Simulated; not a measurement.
# Cl6AgAu2Bi, PBE: a self-consistent calculation at fixed positions

Program: an electronic-structure code (development build), plane waves with its own PAW datasets. The cell is a crystal's, with a point defect. It was generated, and needn't be a real material.

## Input

Lengths are in Å, energies in eV and positions fractional. Keys for the starting density, mixing and convergence are left out.

```yaml
crystal:
  lattice:
    - [0.201618, 4.971091, 4.849504]
    - [4.968856, -0.030483, 5.081606]
    - [4.755709, 4.990046, 0.182663]
  atoms:
    - { symbol: Cl, position: [0.010335, 0.991212, 0.010526] }
    - { symbol: Ag, position: [0.476235, 0.501225, 0.513936] }
    - { symbol: Au, position: [0.244576, 0.285141, 0.215244] }
    - { symbol: Au, position: [0.744577, 0.724634, 0.763781] }
    - { symbol: Cl, position: [0.239366, 0.752407, 0.221249] }
    - { symbol: Cl, position: [0.243721, 0.742732, 0.754124] }
    - { symbol: Cl, position: [0.733663, 0.276091, 0.729502] }
    - { symbol: Cl, position: [0.756013, 0.249343, 0.226215] }
    - { symbol: Cl, position: [0.283094, 0.237287, 0.729123] }
    - { symbol: Bi, position: [0.753926, 0.75423, 0.257433] }
kpoints:
  mp_grid: { grid: [4, 3, 4], shift: [0.5, 0.0, 0.0] }
magnetization:
  spin_polarized: false
scf:
  occupations: { method: fermi_dirac }
  lower_state_search: "off"
hamiltonian:
  pseudopotentials: { kind: paw }
  xc: pbe
basis:
  ecutwfc: 420
```

## Result

- Free energy: -52756.9644 eV per cell, -5275.6964 eV per atom (its zero depends on the PAW datasets)
- Energy extrapolated to zero smearing: -52756.8432 eV per cell
- Valence electrons: 114
- k-points at the start of the run: 24
- Spin: not polarised

Electrons near each atom are the smooth valence density's integral over a sphere (radii in Å: Cl 1.28, Ag 1.40, Au 1.40, Bi 1.40). The spheres may overlap, only waves up to 11 Å⁻¹ are summed, and the values aren't ionic charges.

| Atom | Electrons |
|---|---|
| Cl 1 | 6.40 |
| Ag 2 | 18.42 |
| Au 3 | 17.51 |
| Au 4 | 17.51 |
| Cl 5 | 6.19 |
| Cl 6 | 6.25 |
| Cl 7 | 6.16 |
| Cl 8 | 6.17 |
| Cl 9 | 6.26 |
| Bi 10 | 12.73 |

Long-wave Fourier components of the smooth valence density, as its integral over the cell times exp(-iG·r), in electrons:

| h k l | d, Å | Re | Im |
|---|---|---|---|
| 0 1 0 | 5.814 | -17.6 | 6.92 |
| 1 1 1 | 5.767 | -7.34 | 5.14 |
| 0 0 1 | 5.473 | -6.08 | -4.57 |
| 1 0 0 | 5.446 | -11.4 | 3.44 |
| 1 0 1 | 4.996 | 7.26 | -5.97 |
| 1 1 0 | 4.860 | -4.81 | 3.56 |
| 0 1 1 | 4.748 | 6.17 | -2.56 |
| 1 2 1 | 3.553 | 30.5 | 1.85 |
| 0 1 -1 | 3.501 | 29.4 | 0.87 |
| 2 1 1 | 3.467 | 30.7 | 5.74 |
| 1 -1 0 | 3.445 | 39.7 | 0.99 |
| 1 1 2 | 3.439 | 40.3 | -1.89 |
| 1 0 -1 | 3.259 | 29.3 | 3.37 |
| 1 -1 1 | 3.026 | -1.23 | -4.79 |

This state isn't known to be the ground state.
